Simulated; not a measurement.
# Se8Ho4Cu2K2, PBE: a self-consistent calculation at fixed positions

Program: an electronic-structure code (development build), plane waves with its own PAW datasets. The cell matches entry 1532426 of the Crystallography Open Database, at 1.043 times its volume per atom.

## Input

Lengths are in Å, energies in eV and positions fractional. Keys for the starting density, mixing and convergence are left out.

```yaml
crystal:
  lattice:
    - [4.147922, 0.0, 0.0]
    - [2.073961, -7.012422, 0.0]
    - [0.0, 0.0, -14.435579]
  atoms:
    - { symbol: Se, position: [0.4365, 0.127, 0.75] }
    - { symbol: Se, position: [0.5635, 0.873, 0.25] }
    - { symbol: Se, position: [0.0, 0.0, 0.0] }
    - { symbol: Se, position: [0.0, 0.0, 0.5] }
    - { symbol: Se, position: [0.734, 0.532, 0.8887] }
    - { symbol: Se, position: [0.266, 0.468, 0.3887] }
    - { symbol: Se, position: [0.266, 0.468, 0.1113] }
    - { symbol: Se, position: [0.734, 0.532, 0.6113] }
    - { symbol: Ho, position: [0.63424, 0.73152, 0.06436] }
    - { symbol: Ho, position: [0.36576, 0.26848, 0.56436] }
    - { symbol: Ho, position: [0.36576, 0.26848, 0.93564] }
    - { symbol: Ho, position: [0.63424, 0.73152, 0.43564] }
    - { symbol: Cu, position: [0.8397, 0.3206, 0.75] }
    - { symbol: Cu, position: [0.1603, 0.6794, 0.25] }
    - { symbol: K, position: [0.1129, 0.7742, 0.75] }
    - { symbol: K, position: [0.8871, 0.2258, 0.25] }
kpoints:
  mp_grid: { grid: [5, 3, 2], shift: [0.0, 0.0, 0.0] }
magnetization:
  spin_polarized: false
scf:
  occupations: { method: fermi_dirac }
  lower_state_search: "off"
hamiltonian:
  pseudopotentials: { kind: paw }
  xc: pbe
basis:
  ecutwfc: 420
```

## Result

- Free energy: -105368.9727 eV per cell, -6585.5608 eV per atom (its zero depends on the PAW datasets)
- Energy extrapolated to zero smearing: -105367.5740 eV per cell
- Valence electrons: 268
- k-points at the start of the run: 16
- Spin: not polarised

Electrons near each atom are the smooth valence density's integral over a sphere (radii in Å: Se 1.40, Ho 1.40, Cu 1.40, K 1.40). The spheres may overlap, only waves up to 11 Å⁻¹ are summed, and the values aren't ionic charges.

| Atom | Electrons |
|---|---|
| Se 1 | 15.11 |
| Se 2 | 15.11 |
| Se 3 | 15.05 |
| Se 4 | 15.05 |
| Se 5 | 15.11 |
| Se 6 | 15.11 |
| Se 7 | 15.11 |
| Se 8 | 15.11 |
| Ho 9 | 18.86 |
| Ho 10 | 18.86 |
| Ho 11 | 18.86 |
| Ho 12 | 18.86 |
| Cu 13 | 18.50 |
| Cu 14 | 18.50 |
| K 15 | 7.83 |
| K 16 | 7.83 |

Long-wave Fourier components of the smooth valence density, as its integral over the cell times exp(-iG·r), in electrons:

| h k l | d, Å | Re | Im |
|---|---|---|---|
| 0 0 2 | 7.218 | 11.1 | 0.00 |
| 0 1 0 | 7.012 | -29.6 | 0.00 |
| 0 1 1 | 6.308 | 59.2 | 0.00 |
| 0 1 -1 | 6.308 | -59.2 | 0.00 |
| 0 1 2 | 5.030 | 6.05 | 0.00 |
| 0 1 -2 | 5.030 | 6.05 | 0.00 |
| 1 0 0 | 3.978 | -18.5 | 0.00 |
| 1 1 0 | 3.978 | -18.5 | 0.00 |
| 0 1 3 | 3.968 | 15.1 | 0.00 |
| 0 1 -3 | 3.968 | -15.1 | 0.00 |
| 1 0 1 | 3.835 | -23.0 | 0.00 |
| 1 0 -1 | 3.835 | 23.0 | 0.00 |
| 1 1 1 | 3.835 | 23.0 | 0.00 |
| 1 1 -1 | 3.835 | -23.0 | 0.00 |

This state isn't known to be the ground state.
